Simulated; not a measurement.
# H4Zr8Co4, a composed functional: a self-consistent calculation at fixed positions

Program: an electronic-structure code (development build), plane waves with its own PAW datasets. The cell is a known structure type with other elements put in, at an estimated volume. It was generated, and needn't be a real material.

## Input

Lengths are in Å, energies in eV and positions fractional. Keys for the starting density, mixing and convergence are left out.

```yaml
crystal:
  lattice:
    - [0.0, 4.590921, 4.590921]
    - [4.590921, 0.0, 4.590921]
    - [4.590921, 4.590921, 0.0]
  atoms:
    - { symbol: H, position: [0.0, 0.0, 0.0] }
    - { symbol: H, position: [0.5, 0.0, 0.0] }
    - { symbol: H, position: [0.0, 0.0, 0.5] }
    - { symbol: H, position: [0.0, 0.5, 0.0] }
    - { symbol: Zr, position: [0.25, 0.25, 0.25] }
    - { symbol: Zr, position: [0.25, 0.75, 0.75] }
    - { symbol: Zr, position: [0.25, 0.25, 0.75] }
    - { symbol: Zr, position: [0.75, 0.25, 0.75] }
    - { symbol: Zr, position: [0.75, 0.25, 0.25] }
    - { symbol: Zr, position: [0.75, 0.75, 0.75] }
    - { symbol: Zr, position: [0.25, 0.75, 0.25] }
    - { symbol: Zr, position: [0.75, 0.75, 0.25] }
    - { symbol: Co, position: [0.5, 0.5, 0.5] }
    - { symbol: Co, position: [0.0, 0.5, 0.5] }
    - { symbol: Co, position: [0.5, 0.5, 0.0] }
    - { symbol: Co, position: [0.5, 0.0, 0.5] }
kpoints:
  mp_grid: { grid: [4, 4, 4], shift: [0.0, 0.0, 0.0] }
magnetization:
  spin_polarized: false
scf:
  occupations: { method: fermi_dirac, width: 0.0691 }
  lower_state_search: "off"
hamiltonian:
  pseudopotentials: { kind: paw }
  xc: { exchange: { rpw86: 0.63, rpbe: 0.37 }, correlation: lyp }
basis:
  ecutwfc: 420
```

## Result

- Free energy: -54310.4327 eV per cell, -3394.4020 eV per atom (its zero depends on the PAW datasets)
- Energy extrapolated to zero smearing: -54310.3422 eV per cell
- Valence electrons: 168
- k-points at the start of the run: 8
- Spin: not polarised

Electrons near each atom are the smooth valence density's integral over a sphere (radii in Å: H 0.66, Zr 1.40, Co 1.39). The spheres may overlap, only waves up to 11 Å⁻¹ are summed, and the values aren't ionic charges.

| Atom | Electrons |
|---|---|
| H 1 | 0.71 |
| H 2 | 0.71 |
| H 3 | 0.71 |
| H 4 | 0.71 |
| Zr 5 | 10.62 |
| Zr 6 | 10.62 |
| Zr 7 | 10.62 |
| Zr 8 | 10.62 |
| Zr 9 | 10.62 |
| Zr 10 | 10.62 |
| Zr 11 | 10.62 |
| Zr 12 | 10.62 |
| Co 13 | 18.12 |
| Co 14 | 18.12 |
| Co 15 | 18.12 |
| Co 16 | 18.12 |

Long-wave Fourier components of the smooth valence density, as its integral over the cell times exp(-iG·r), in electrons:

| h k l | d, Å | Re | Im |
|---|---|---|---|
| 0 0 1 | 5.301 | -29.1 | 0.00 |
| 0 1 0 | 5.301 | -29.1 | 0.00 |
| 1 0 0 | 5.301 | -29.1 | 0.00 |
| 1 1 1 | 5.301 | 29.1 | 0.00 |
| 1 2 1 | 3.246 | -0.02 | 0.00 |
| 2 1 1 | 3.246 | -0.02 | 0.00 |
| 0 1 -1 | 3.246 | 0.02 | 0.00 |
| 1 0 -1 | 3.246 | 0.02 | 0.00 |
| 1 1 2 | 3.246 | -0.02 | 0.00 |
| 1 -1 0 | 3.246 | 0.02 | 0.00 |
| 1 2 2 | 2.768 | -23.1 | 0.00 |
| 2 1 2 | 2.768 | -23.1 | 0.00 |
| 0 1 2 | 2.768 | -23.1 | 0.00 |
| 0 2 1 | 2.768 | -23.1 | 0.00 |

This state isn't known to be the ground state.
